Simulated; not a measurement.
# La2Cu2Si2, r2SCAN: a self-consistent calculation at fixed positions

Program: an electronic-structure code (development build), plane waves with its own PAW datasets. The cell is strained, with displaced atoms. It was generated, and needn't be a real material.

## Input

Lengths are in Å, energies in eV and positions fractional. Keys for the starting density, mixing and convergence are left out.

```yaml
crystal:
  lattice:
    - [4.205748, -0.009088, 0.041863]
    - [-2.110744, 3.739888, -0.064415]
    - [0.080035, -0.095994, 7.936796]
  atoms:
    - { symbol: La, position: [0.93862, 0.983918, 0.006692] }
    - { symbol: La, position: [0.962468, 0.966703, 0.496853] }
    - { symbol: Cu, position: [0.364681, 0.752823, 0.222557] }
    - { symbol: Cu, position: [0.685283, 0.347917, 0.761215] }
    - { symbol: Si, position: [0.318723, 0.754765, 0.737528] }
    - { symbol: Si, position: [0.643304, 0.28658, 0.255835] }
kpoints:
  mp_grid: { grid: [5, 5, 3], shift: [0.0, 0.0, 0.0] }
magnetization:
  spin_polarized: false
scf:
  occupations: { method: fermi_dirac }
  lower_state_search: "off"
hamiltonian:
  pseudopotentials: { kind: paw }
  xc: r2scan
basis:
  ecutwfc: 500
```

## Result

- Free energy: -27072.1381 eV per cell, -4512.0230 eV per atom (its zero depends on the PAW datasets)
- Energy extrapolated to zero smearing: -27072.1004 eV per cell
- Valence electrons: 68
- k-points at the start of the run: 38
- Spin: not polarised

Electrons near each atom are the smooth valence density's integral over a sphere (radii in Å: La 1.40, Cu 1.40, Si 1.40). The spheres may overlap, only waves up to 11 Å⁻¹ are summed, and the values aren't ionic charges.

| Atom | Electrons |
|---|---|
| La 1 | 8.29 |
| La 2 | 8.25 |
| Cu 3 | 18.93 |
| Cu 4 | 18.75 |
| Si 5 | 3.52 |
| Si 6 | 3.78 |

Long-wave Fourier components of the smooth valence density, as the integral over the cell of the density times exp(-iG·r), in electrons:

| h k l | d, Å | Re | Im |
|---|---|---|---|
| 0 0 1 | 7.934 | 4.01 | -0.34 |
| 0 0 2 | 3.967 | -23.5 | -3.65 |
| 0 1 0 | 3.735 | 1.68 | 4.68 |
| 1 -1 0 | 3.670 | -12.6 | -2.35 |
| 1 0 0 | 3.658 | -8.39 | 5.74 |
| 0 1 -1 | 3.410 | -25.0 | 10.2 |
| 1 -1 1 | 3.369 | 18.4 | 4.80 |
| 0 1 1 | 3.349 | 24.0 | -7.83 |
| 1 0 1 | 3.329 | -24.9 | 3.71 |
| 1 0 -1 | 3.315 | 20.3 | -4.19 |
| 1 -1 -1 | 3.295 | -23.5 | -0.86 |
| 0 1 -2 | 2.752 | 7.99 | 0.60 |
| 1 -1 2 | 2.734 | 29.8 | 7.20 |
| 1 0 2 | 2.697 | 15.6 | 1.40 |

This state isn't known to be the ground state.
